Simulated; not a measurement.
# KAg2Se4SbS, PBE: a self-consistent calculation at fixed positions

Program: an electronic-structure code (development build), plane waves with its own PAW datasets. The cell is a crystal's, with a point defect. It was generated, and needn't be a real material.

## Input

Lengths are in Å, energies in eV and positions fractional. Keys for the starting density, mixing and convergence are left out.

```yaml
crystal:
  lattice:
    - [-3.774347, 3.541376, 4.632109]
    - [3.512181, -3.496737, 4.381735]
    - [3.71066, 3.43305, -4.595681]
  atoms:
    - { symbol: K, position: [0.998208, 0.991521, 0.000438] }
    - { symbol: Ag, position: [0.772414, 0.252382, 0.510901] }
    - { symbol: Ag, position: [0.271228, 0.761763, 0.538856] }
    - { symbol: Se, position: [0.848121, 0.446016, 0.978486] }
    - { symbol: Se, position: [0.544291, 0.558051, 0.407714] }
    - { symbol: Se, position: [0.455299, 0.858887, 0.006612] }
    - { symbol: Se, position: [0.134194, 0.153548, 0.595488] }
    - { symbol: Sb, position: [0.498917, 0.513082, 0.007258] }
    - { symbol: S, position: [0.41427, 0.364197, 0.567964] }
kpoints:
  mp_grid: { grid: [3, 4, 4], shift: [0.5, 0.0, 0.5] }
magnetization:
  spin_polarized: false
scf:
  occupations: { method: fermi_dirac }
  lower_state_search: "off"
hamiltonian:
  pseudopotentials: { kind: paw }
  xc: pbe
basis:
  ecutwfc: 420
```

## Result

- Free energy: -45980.8997 eV per cell, -5108.9889 eV per atom (its zero depends on the PAW datasets)
- Energy extrapolated to zero smearing: -45980.8377 eV per cell
- Valence electrons: 132
- k-points at the start of the run: 24
- Spin: not polarised

Electrons near each atom are the smooth valence density's integral over a sphere (radii in Å: K 1.40, Ag 1.40, Se 1.40, Sb 1.40, S 1.32). The spheres may overlap, only waves up to 11 Å⁻¹ are summed, and the values aren't ionic charges.

| Atom | Electrons |
|---|---|
| K 1 | 7.85 |
| Ag 2 | 18.06 |
| Ag 3 | 17.98 |
| Se 4 | 14.99 |
| Se 5 | 15.17 |
| Se 6 | 15.21 |
| Se 7 | 15.16 |
| Sb 8 | 13.44 |
| S 9 | 5.51 |

Long-wave Fourier components of the smooth valence density, as its integral over the cell times exp(-iG·r), in electrons:

| h k l | d, Å | Re | Im |
|---|---|---|---|
| 1 0 -1 | 5.797 | -13.7 | 1.91 |
| 1 0 0 | 5.538 | -18.6 | -1.46 |
| 0 1 -1 | 5.488 | -12.0 | 7.56 |
| 0 1 0 | 5.475 | -16.7 | -2.42 |
| 1 -1 0 | 5.058 | -4.46 | 5.15 |
| 0 0 1 | 4.970 | -12.4 | 7.72 |
| 1 1 -1 | 4.501 | -31.3 | -2.92 |
| 1 -1 -1 | 3.606 | -0.12 | 1.18 |
| 1 -1 1 | 3.487 | 1.96 | -7.32 |
| 2 0 -1 | 3.445 | 39.3 | 33.7 |
| 1 1 -2 | 3.393 | 37.1 | -32.7 |
| 0 2 -1 | 3.285 | 44.4 | 38.2 |
| 1 1 0 | 3.282 | 40.4 | -41.9 |
| 2 -1 -1 | 3.094 | 7.69 | -20.6 |

This state isn't known to be the ground state.
